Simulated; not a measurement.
# Mo, a composed functional: a self-consistent calculation at fixed positions

Program: an electronic-structure code (development build), plane waves with its own PAW datasets. The cell matches entry 9012432 of the Crystallography Open Database, at 1.001 times its volume per atom.

## Input

Lengths are in Å, energies in eV and positions fractional. Keys for the starting density, mixing and convergence are left out.

```yaml
crystal:
  lattice:
    - [-1.57088394, 1.57088394, 1.57088394]
    - [1.57088394, -1.57088394, 1.57088394]
    - [1.57088394, 1.57088394, -1.57088394]
  atoms:
    - { symbol: Mo, position: [0.0, 0.0, 0.0] }
kpoints:
  mp_grid: { grid: [8, 8, 8], shift: [0.0, 0.0, 0.0] }
magnetization:
  spin_polarized: false
scf:
  occupations: { method: tetrahedron }
  lower_state_search: "off"
hamiltonian:
  pseudopotentials: { kind: paw }
  xc: { exchange: { slater: 0.69, rpw86: 0.31 }, correlation: pbe }
basis:
  ecutwfc: 420
```

## Result

- Free energy: -4858.5877 eV per cell, -4858.5877 eV per atom (its zero depends on the PAW datasets)
- Valence electrons: 14
- k-points at the start of the run: 29
- Spin: not polarised

Electrons near each atom are the smooth valence density's integral over a sphere (radii in Å: Mo 1.40). The spheres may overlap, only waves up to 11 Å⁻¹ are summed, and the values aren't ionic charges.

| Atom | Electrons |
|---|---|
| Mo 1 | 12.86 |

Long-wave Fourier components of the smooth valence density, as its integral over the cell times exp(-iG·r), in electrons:

| h k l | d, Å | Re | Im |
|---|---|---|---|
| 0 0 1 | 2.222 | 5.14 | 0.00 |
| 0 1 0 | 2.222 | 5.14 | 0.00 |
| 0 1 -1 | 2.222 | 5.14 | 0.00 |
| 1 0 0 | 2.222 | 5.14 | 0.00 |
| 1 0 -1 | 2.222 | 5.14 | 0.00 |
| 1 -1 0 | 2.222 | 5.14 | 0.00 |
| 1 1 -1 | 1.571 | 2.49 | 0.00 |
| 1 -1 1 | 1.571 | 2.49 | 0.00 |
| 1 -1 -1 | 1.571 | 2.49 | 0.00 |
| 0 1 1 | 1.283 | 1.28 | 0.00 |
| 0 1 -2 | 1.283 | 1.28 | 0.00 |
| 0 2 -1 | 1.283 | 1.28 | 0.00 |
| 1 0 1 | 1.283 | 1.28 | 0.00 |
| 1 0 -2 | 1.283 | 1.28 | 0.00 |

This state isn't known to be the ground state.
